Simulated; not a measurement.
# Pd8S8, a composed functional: a self-consistent calculation at fixed positions

Program: an electronic-structure code (development build), plane waves with its own PAW datasets. The cell matches entry 1011155 of the Crystallography Open Database, at 0.995 times its volume per atom.

## Input

Lengths are in Å, energies in eV and positions fractional. Keys for the starting density, mixing and convergence are left out.

```yaml
crystal:
  lattice:
    - [6.41892075, 0.0, 0.0]
    - [0.0, 6.41892075, 0.0]
    - [0.0, 0.0, 6.61857614]
  atoms:
    - { symbol: Pd, position: [0.0, 0.0, 0.25] }
    - { symbol: Pd, position: [0.0, 0.0, 0.75] }
    - { symbol: Pd, position: [0.0, 0.5, 0.0] }
    - { symbol: Pd, position: [0.5, 0.0, 0.5] }
    - { symbol: Pd, position: [0.475, 0.25, 0.0] }
    - { symbol: Pd, position: [0.75, 0.475, 0.5] }
    - { symbol: Pd, position: [0.525, 0.75, 0.0] }
    - { symbol: Pd, position: [0.25, 0.525, 0.5] }
    - { symbol: S, position: [0.2, 0.32, 0.22] }
    - { symbol: S, position: [0.68, 0.2, 0.72] }
    - { symbol: S, position: [0.8, 0.68, 0.22] }
    - { symbol: S, position: [0.32, 0.8, 0.72] }
    - { symbol: S, position: [0.8, 0.68, 0.78] }
    - { symbol: S, position: [0.32, 0.8, 0.28] }
    - { symbol: S, position: [0.2, 0.32, 0.78] }
    - { symbol: S, position: [0.68, 0.2, 0.28] }
kpoints:
  mp_grid: { grid: [3, 3, 3], shift: [0.5, 0.5, 0.0] }
magnetization:
  spin_polarized: false
scf:
  occupations: { method: fermi_dirac, width: 0.0135 }
  lower_state_search: "off"
hamiltonian:
  pseudopotentials: { kind: paw }
  xc:
    exchange: { pbe: { weight: 1.0, kappa: 1.248, mu: 0.1759 } }
    correlation: pbesol
basis:
  ecutwfc: 420
```

## Result

- Free energy: -62802.0299 eV per cell, -3925.1269 eV per atom (its zero depends on the PAW datasets)
- Energy extrapolated to zero smearing: -62802.0299 eV per cell
- Valence electrons: 192
- k-points at the start of the run: 6
- Spin: not polarised

Electrons near each atom are the smooth valence density's integral over a sphere (radii in Å: Pd 1.40, S 1.32). The spheres may overlap, only waves up to 11 Å⁻¹ are summed, and the values aren't ionic charges.

| Atom | Electrons |
|---|---|
| Pd 1 | 17.29 |
| Pd 2 | 17.29 |
| Pd 3 | 17.77 |
| Pd 4 | 17.77 |
| Pd 5 | 17.57 |
| Pd 6 | 17.57 |
| Pd 7 | 17.57 |
| Pd 8 | 17.57 |
| S 9 | 5.60 |
| S 10 | 5.60 |
| S 11 | 5.60 |
| S 12 | 5.60 |
| S 13 | 5.60 |
| S 14 | 5.60 |
| S 15 | 5.60 |
| S 16 | 5.60 |

Long-wave Fourier components of the smooth valence density, as its integral over the cell times exp(-iG·r), in electrons:

| h k l | d, Å | Re | Im |
|---|---|---|---|
| 0 1 0 | 6.419 | -1.87 | 0.00 |
| 1 0 0 | 6.419 | -1.87 | 0.00 |
| 0 1 1 | 4.608 | -2.68 | 0.00 |
| 0 1 -1 | 4.608 | -2.68 | 0.00 |
| 1 0 1 | 4.608 | 2.68 | 0.00 |
| 1 0 -1 | 4.608 | 2.68 | 0.00 |
| 1 1 0 | 4.539 | -4.30 | 0.00 |
| 1 -1 0 | 4.539 | -4.30 | 0.00 |
| 1 1 1 | 3.743 | -12.8 | 0.00 |
| 1 1 -1 | 3.743 | -12.8 | 0.00 |
| 1 -1 1 | 3.743 | 12.8 | 0.00 |
| 1 -1 -1 | 3.743 | 12.8 | 0.00 |
| 0 0 2 | 3.309 | 27.8 | 0.00 |
| 0 2 0 | 3.209 | 31.3 | 0.00 |

This state isn't known to be the ground state.
